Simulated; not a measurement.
# Tm2In2Ni8, a composed functional: a self-consistent calculation at fixed positions

Program: an electronic-structure code (development build), plane waves with its own PAW datasets. The cell is a slab in vacuum. It was generated, and needn't be a real material.

## Input

Lengths are in Å, energies in eV and positions fractional. Keys for the starting density, mixing and convergence are left out.

```yaml
crystal:
  lattice:
    - [6.848761, 0.0, 0.0]
    - [0.051541, -4.824524, 0.0]
    - [0.0, 0.0, 20.60925637]
  atoms:
    - { symbol: Tm, position: [0.881331, 0.613625, 0.41243604] }
    - { symbol: Tm, position: [0.385356, 0.111374, 0.52849121] }
    - { symbol: In, position: [0.151173, 0.146842, 0.42299269] }
    - { symbol: In, position: [0.654433, 0.558021, 0.53010963] }
    - { symbol: Ni, position: [0.550834, 0.847957, 0.4147919] }
    - { symbol: Ni, position: [0.021381, 0.409763, 0.53119029] }
    - { symbol: Ni, position: [0.746609, 0.107671, 0.46232201] }
    - { symbol: Ni, position: [0.23681, 0.538554, 0.58443218] }
    - { symbol: Ni, position: [0.261213, 0.584748, 0.4700716] }
    - { symbol: Ni, position: [0.752354, 0.103578, 0.58756396] }
    - { symbol: Ni, position: [0.502439, 0.353142, 0.42327599] }
    - { symbol: Ni, position: [0.981102, 0.841873, 0.53811736] }
kpoints:
  mp_grid: { grid: [3, 4, 1], shift: [0.5, 0.0, 0.0] }
magnetization:
  spin_polarized: false
scf:
  occupations: { method: fermi_dirac }
  lower_state_search: standard
hamiltonian:
  pseudopotentials: { kind: paw }
  xc: { exchange: r2scan, correlation: pbe }
efield:
  axis: 3
  dipole_correction: true
basis:
  ecutwfc: 500
```

## Result

- Free energy: -83811.7634 eV per cell, -6984.3136 eV per atom (its zero depends on the PAW datasets)
- Energy extrapolated to zero smearing: -83811.2754 eV per cell
- Valence electrons: 216
- k-points at the start of the run: 7
- Spin: not polarised

Electrons near each atom are the smooth valence density's integral over a sphere (radii in Å: Tm 1.40, In 1.40, Ni 1.38). The spheres may overlap, only waves up to 11 Å⁻¹ are summed, and the values aren't ionic charges.

| Atom | Electrons |
|---|---|
| Tm 1 | 21.05 |
| Tm 2 | 21.19 |
| In 3 | 11.68 |
| In 4 | 11.71 |
| Ni 5 | 17.86 |
| Ni 6 | 18.49 |
| Ni 7 | 18.10 |
| Ni 8 | 17.94 |
| Ni 9 | 18.07 |
| Ni 10 | 17.47 |
| Ni 11 | 18.03 |
| Ni 12 | 17.93 |

Long-wave Fourier components of the smooth valence density, as its integral over the cell times exp(-iG·r), in electrons:

| h k l | d, Å | Re | Im |
|---|---|---|---|
| 0 0 1 | 20.609 | -197 | -10.2 |
| 0 0 2 | 10.305 | 148 | 16.1 |
| 0 0 3 | 6.870 | -81.6 | -15.0 |
| 1 0 0 | 6.848 | 0.42 | 5.92 |
| 1 0 1 | 6.499 | 5.98 | 5.65 |
| 1 0 -1 | 6.499 | -7.97 | -13.3 |
| 1 0 2 | 5.704 | -9.45 | -19.0 |
| 1 0 -2 | 5.704 | 14.6 | 15.5 |
| 0 0 4 | 5.152 | 17.1 | 7.18 |
| 1 0 3 | 4.850 | 9.17 | 30.8 |
| 1 0 -3 | 4.850 | -18.7 | -13.5 |
| 0 1 0 | 4.824 | -12.5 | -7.05 |
| 0 1 1 | 4.697 | 16.8 | 10.4 |
| 0 1 -1 | 4.697 | 5.38 | 4.21 |

This state isn't known to be the ground state.
